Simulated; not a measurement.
# Pb2Ti2O6, r2SCAN +U: a self-consistent calculation at fixed positions

Program: an electronic-structure code (development build), plane waves with its own PAW datasets. The cell matches entry 2107523 of the Crystallography Open Database, at 1.031 times its volume per atom.

## Input

Lengths are in Å, energies in eV and positions fractional. Keys for the starting density, mixing and convergence are left out.

```yaml
crystal:
  lattice:
    - [3.9517372, 3.9517372, 0.0]
    - [0.0, 3.9517372, 4.16651321]
    - [3.9517372, 0.0, 4.16651321]
  atoms:
    - { symbol: Pb, position: [0.0, 0.0, 0.0] }
    - { symbol: Pb, position: [0.5, 0.5, 0.5] }
    - { symbol: Ti, position: [0.23265, 0.26735, 0.26735] }
    - { symbol: Ti, position: [0.73265, 0.76735, 0.76735] }
    - { symbol: O, position: [0.449, 0.051, 0.051] }
    - { symbol: O, position: [0.949, 0.551, 0.551] }
    - { symbol: O, position: [0.4475, 0.5525, 0.0525] }
    - { symbol: O, position: [0.9475, 0.0525, 0.5525] }
    - { symbol: O, position: [0.4475, 0.0525, 0.5525] }
    - { symbol: O, position: [0.9475, 0.5525, 0.0525] }
kpoints:
  mp_grid: { grid: [4, 4, 4], shift: [0.0, 0.0, 0.0] }
magnetization:
  spin_polarized: true
scf:
  occupations: { method: fermi_dirac }
hamiltonian:
  pseudopotentials: { kind: paw }
  xc: r2scan
  hubbard: { projectors: atomic, sites: [{ species: Ti, l: d, u_eff: 4.72 }] }
basis:
  ecutwfc: 500
```

## Result

- Free energy: -32261.1448 eV per cell, -3226.1145 eV per atom (its zero depends on the PAW datasets)
- Energy extrapolated to zero smearing: -32261.1448 eV per cell
- Valence electrons: 88
- k-points at the start of the run: 13
- Spin: collinear, with every site's spin moment under 0.01 μB

Electrons near each atom are the smooth valence density's integral over a sphere (radii in Å: Pb 1.40, Ti 1.40, O 0.95). The spheres may overlap, only waves up to 11 Å⁻¹ are summed, and the values aren't ionic charges.

| Atom | Electrons |
|---|---|
| Pb 1 | 11.78 |
| Pb 2 | 11.78 |
| Ti 3 | 11.71 |
| Ti 4 | 11.71 |
| O 5 | 5.72 |
| O 6 | 5.72 |
| O 7 | 5.74 |
| O 8 | 5.74 |
| O 9 | 5.74 |
| O 10 | 5.74 |

Long-wave Fourier components of the smooth valence density, as its integral over the cell times exp(-iG·r), in electrons:

| h k l | d, Å | Re | Im |
|---|---|---|---|
| 0 1 1 | 4.167 | -5.91 | 10.2 |
| 1 0 1 | 3.952 | -8.56 | 0.00 |
| 1 1 0 | 3.952 | -8.56 | 0.00 |
| 1 -1 0 | 2.867 | 20.5 | -2.30 |
| 1 1 2 | 2.867 | 20.5 | 2.30 |
| 1 2 1 | 2.867 | 20.5 | 2.30 |
| 1 0 -1 | 2.867 | 20.5 | -2.30 |
| 0 1 -1 | 2.794 | 18.5 | 0.00 |
| 2 1 1 | 2.794 | 18.5 | 0.00 |
| 0 2 0 | 2.321 | 17.4 | -11.1 |
| 0 0 2 | 2.321 | 17.4 | -11.1 |
| 2 0 0 | 2.321 | 17.4 | 11.1 |
| 2 2 2 | 2.321 | 17.4 | -11.1 |
| 0 2 2 | 2.083 | 23.3 | -23.0 |

This state isn't known to be the ground state.
